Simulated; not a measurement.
# SrO4Cl2Sb2, CAM-B3LYP: a self-consistent calculation at fixed positions

Program: an electronic-structure code (development build), plane waves with its own PAW datasets. The cell is a crystal's, with a point defect. It was generated, and needn't be a real material.

## Input

Lengths are in Å, energies in eV and positions fractional. Keys for the starting density, mixing and convergence are left out.

```yaml
crystal:
  lattice:
    - [5.826246, -0.044251, 0.031585]
    - [2.961516, -6.285154, -0.048867]
    - [-0.029776, -0.055738, -5.425356]
  atoms:
    - { symbol: Sr, position: [0.124883, 0.737663, 0.257614] }
    - { symbol: O, position: [0.302827, 0.97714, 0.010565] }
    - { symbol: O, position: [0.731259, 0.017153, 0.494436] }
    - { symbol: O, position: [0.757739, 0.98712, 0.011701] }
    - { symbol: O, position: [0.307012, 0.002965, 0.486173] }
    - { symbol: Cl, position: [0.289423, 0.487377, 0.744913] }
    - { symbol: Cl, position: [0.73593, 0.48001, 0.217752] }
    - { symbol: Sb, position: [0.549511, 0.874575, 0.763698] }
    - { symbol: Sb, position: [0.476087, 0.130809, 0.258182] }
kpoints:
  mp_grid: { grid: [2, 2, 2], shift: [0, 0, 0] }
magnetization:
  spin_polarized: false
scf:
  occupations: { method: fermi_dirac, width: 0.0534 }
hamiltonian:
  pseudopotentials: { kind: paw }
  xc: cam_b3lyp
basis:
  ecutwfc: 420
```

## Result

The hybrid ran on the mesh above. Its free energy and density were then corrected to a 4×3×4 mesh, by adding the change that a BLYP run showed between the two meshes.

- Free energy: -21018.5554 eV per cell, -2335.3950 eV per atom (its zero depends on the PAW datasets)
- Valence electrons: 78
- k-points at the start of the run: 8
- Spin: not polarised

Electrons near each atom are the smooth valence density's integral over a sphere (radii in Å: Sr 1.40, O 0.95, Cl 1.28, Sb 1.40). The spheres may overlap, only waves up to 11 Å⁻¹ are summed, and the values aren't ionic charges.

| Atom | Electrons |
|---|---|
| Sr 1 | 7.94 |
| O 2 | 5.72 |
| O 3 | 5.73 |
| O 4 | 5.67 |
| O 5 | 5.71 |
| Cl 6 | 6.20 |
| Cl 7 | 6.15 |
| Sb 8 | 13.26 |
| Sb 9 | 13.54 |

Long-wave Fourier components of the smooth valence density, as its integral over the cell times exp(-iG·r), in electrons:

| h k l | d, Å | Re | Im |
|---|---|---|---|
| 0 1 0 | 6.261 | 27.5 | 6.65 |
| 0 0 1 | 5.424 | 1.08 | -8.69 |
| 1 1 0 | 5.314 | -16.3 | 8.01 |
| 1 0 0 | 5.251 | -23.9 | -2.44 |
| 0 1 1 | 4.143 | -9.76 | 1.69 |
| 0 1 -1 | 4.058 | 8.61 | 3.26 |
| 1 0 -1 | 3.809 | 0.32 | 5.56 |
| 1 1 -1 | 3.798 | -5.76 | 2.31 |
| 1 1 1 | 3.793 | 6.63 | -6.92 |
| 1 0 1 | 3.738 | 0.46 | -2.38 |
| 1 2 0 | 3.418 | -11.8 | 3.67 |
| 1 -1 0 | 3.369 | -16.6 | -2.26 |
| 0 2 0 | 3.131 | 20.0 | 1.75 |
| 2 1 0 | 2.913 | 10.7 | 1.81 |

This state isn't known to be the ground state.
